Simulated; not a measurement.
# K4Cl8Cr2, PBE: a self-consistent calculation at fixed positions

Program: an electronic-structure code (development build), plane waves with its own PAW datasets. The cell is a known structure type with other elements put in, then strained and with its atoms displaced. It was generated, and needn't be a real material.

## Input

Lengths are in Å, energies in eV and positions fractional. Keys for the starting density, mixing and convergence are left out.

```yaml
crystal:
  lattice:
    - [4.31565, 0.003984, -0.00301]
    - [0.011717, 12.748099, 0.003044]
    - [-0.333222, 0.001524, 7.631128]
  atoms:
    - { symbol: K, position: [0.513528, 0.179979, 0.406272] }
    - { symbol: K, position: [0.485407, 0.682205, 0.102334] }
    - { symbol: K, position: [0.488252, 0.825998, 0.587433] }
    - { symbol: K, position: [0.519063, 0.322408, 0.90128] }
    - { symbol: Cl, position: [0.00369, 0.197118, 0.113913] }
    - { symbol: Cl, position: [0.998243, 0.699324, 0.391086] }
    - { symbol: Cl, position: [0.98679, 0.804384, 0.874849] }
    - { symbol: Cl, position: [0.001913, 0.303427, 0.625846] }
    - { symbol: Cr, position: [0.9902, 0.996379, 0.999204] }
    - { symbol: Cr, position: [0.003773, 0.499743, 0.499066] }
    - { symbol: Cl, position: [0.436, 0.952717, 0.249496] }
    - { symbol: Cl, position: [0.559838, 0.454061, 0.254329] }
    - { symbol: Cl, position: [0.564257, 0.044939, 0.749853] }
    - { symbol: Cl, position: [0.451449, 0.547316, 0.743265] }
kpoints:
  mp_grid: { grid: [4, 2, 3], shift: [0.5, 0.5, 0.5] }
magnetization:
  spin_polarized: false
scf:
  occupations: { method: fermi_dirac }
  lower_state_search: "off"
hamiltonian:
  pseudopotentials: { kind: paw }
  xc: pbe
basis:
  ecutwfc: 420
```

## Result

- Free energy: -21557.1527 eV per cell, -1539.7966 eV per atom (its zero depends on the PAW datasets)
- Energy extrapolated to zero smearing: -21556.7353 eV per cell
- Valence electrons: 120
- k-points at the start of the run: 12
- Spin: not polarised

Electrons near each atom are the smooth valence density's integral over a sphere (radii in Å: K 1.40, Cl 1.28, Cr 1.40). The spheres may overlap, only waves up to 11 Å⁻¹ are summed, and the values aren't ionic charges.

| Atom | Electrons |
|---|---|
| K 1 | 7.83 |
| K 2 | 7.82 |
| K 3 | 7.85 |
| K 4 | 7.84 |
| Cl 5 | 6.20 |
| Cl 6 | 6.21 |
| Cl 7 | 6.20 |
| Cl 8 | 6.21 |
| Cr 9 | 12.57 |
| Cr 10 | 12.56 |
| Cl 11 | 6.16 |
| Cl 12 | 6.15 |
| Cl 13 | 6.16 |
| Cl 14 | 6.15 |

Long-wave Fourier components of the smooth valence density, as its integral over the cell times exp(-iG·r), in electrons:

| h k l | d, Å | Re | Im |
|---|---|---|---|
| 0 1 0 | 12.748 | 0.42 | 0.41 |
| 0 0 1 | 7.631 | -1.10 | 0.43 |
| 0 1 1 | 6.549 | 21.0 | -0.47 |
| 0 1 -1 | 6.546 | 19.8 | -0.59 |
| 0 2 0 | 6.374 | 7.04 | 1.56 |
| 0 2 1 | 4.893 | -9.48 | 0.68 |
| 0 2 -1 | 4.891 | 9.13 | 0.26 |
| 1 0 0 | 4.311 | -2.30 | 1.34 |
| 0 3 0 | 4.249 | -0.27 | 1.01 |
| 1 1 0 | 4.087 | 3.61 | 0.73 |
| 1 -1 0 | 4.082 | -3.52 | 0.56 |
| 1 0 -1 | 3.827 | 1.71 | 0.41 |
| 0 0 2 | 3.815 | 12.7 | 0.12 |
| 0 3 1 | 3.713 | 28.1 | 0.93 |

This state isn't known to be the ground state.
